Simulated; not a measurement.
# Nd2Pd2K2O6, RPBE: a self-consistent calculation at fixed positions

Program: an electronic-structure code (development build), plane waves with its own PAW datasets. The cell matches entry 4307585 of the Crystallography Open Database, at 0.968 times its volume per atom.

## Input

Lengths are in Å, energies in eV and positions fractional. Keys for the starting density, mixing and convergence are left out.

```yaml
crystal:
  lattice:
    - [6.53234243, 1.95119925, 0.0]
    - [6.53234243, -1.95119925, 0.0]
    - [1.88377494, 0.0, -7.04510358]
  symmetry: { detect: false, time_reversal: true }
  atoms:
    - { symbol: Nd, position: [0.65034, 0.65034, 0.92053], spin: 3.0 }
    - { symbol: Nd, position: [0.34966, 0.34966, 0.07947], spin: 3.0 }
    - { symbol: Pd, position: [0.00657, 0.00657, 0.22218], spin: -1.0 }
    - { symbol: Pd, position: [0.99343, 0.99343, 0.77782], spin: -1.0 }
    - { symbol: K, position: [0.35705, 0.35705, 0.56401] }
    - { symbol: K, position: [0.64295, 0.64295, 0.43599] }
    - { symbol: O, position: [0.8318, 0.8318, 0.8674] }
    - { symbol: O, position: [0.1682, 0.1682, 0.1326] }
    - { symbol: O, position: [0.4937, 0.4937, 0.8019] }
    - { symbol: O, position: [0.5063, 0.5063, 0.1981] }
    - { symbol: O, position: [0.1516, 0.1516, 0.7212] }
    - { symbol: O, position: [0.8484, 0.8484, 0.2788] }
kpoints:
  mp_grid: { grid: [5, 5, 3], shift: [0.5, 0.5, 0.5] }
magnetization:
  spin_polarized: true
scf:
  occupations: { method: fermi_dirac, width: 0.0709 }
  lower_state_search: "off"
hamiltonian:
  pseudopotentials: { kind: paw }
  xc: rpbe
basis:
  ecutwfc: 420
```

## Result

- Free energy: -35150.0842 eV per cell, -2929.1737 eV per atom (its zero depends on the PAW datasets)
- Energy extrapolated to zero smearing: -35150.0467 eV per cell
- Valence electrons: 118
- k-points at the start of the run: 38
- Spin: collinear
- Total spin moment of the cell: about 5.9 μB

Electrons near each atom are the smooth valence density's integral over a sphere (radii in Å: Nd 1.40, Pd 1.40, K 1.40, O 0.95). The spheres may overlap, only waves up to 11 Å⁻¹ are summed, and the values aren't ionic charges. The spin moments are the program's own, from other spheres that don't overlap.

| Atom | Electrons | Spin moment, μB |
|---|---|---|
| Nd 1 | 11.62 | 2.82 |
| Nd 2 | 11.62 | 2.82 |
| Pd 3 | 17.82 | 0.01 |
| Pd 4 | 17.82 | 0.01 |
| K 5 | 7.91 | 0.00 |
| K 6 | 7.91 | 0.00 |
| O 7 | 5.67 | -0.03 |
| O 8 | 5.67 | -0.03 |
| O 9 | 5.77 | -0.02 |
| O 10 | 5.77 | -0.02 |
| O 11 | 5.66 | -0.02 |
| O 12 | 5.66 | -0.02 |

Long-wave Fourier components of the smooth valence density, as its integral over the cell times exp(-iG·r), in electrons:

| h k l | d, Å | Re | Im |
|---|---|---|---|
| 0 0 1 | 7.045 | 21.5 | 0.00 |
| 1 1 0 | 6.311 | 23.2 | 0.00 |
| 1 1 1 | 5.452 | 6.99 | 0.00 |
| 1 1 -1 | 4.193 | -0.65 | 0.00 |
| 0 1 0 | 3.728 | 10.3 | 0.00 |
| 1 0 0 | 3.728 | 10.3 | 0.00 |
| 0 0 2 | 3.523 | -25.6 | 0.00 |
| 1 1 2 | 3.482 | -24.9 | 0.00 |
| 0 1 1 | 3.404 | 0.56 | 0.00 |
| 1 0 1 | 3.404 | 0.56 | 0.00 |
| 2 2 1 | 3.205 | -2.80 | 0.00 |
| 0 1 -1 | 3.196 | 3.48 | 0.00 |
| 1 0 -1 | 3.196 | 3.48 | 0.00 |
| 2 2 0 | 3.155 | 0.40 | 0.00 |

This state isn't known to be the ground state. An open f shell has many self-consistent states, and a run often ends in a higher one.
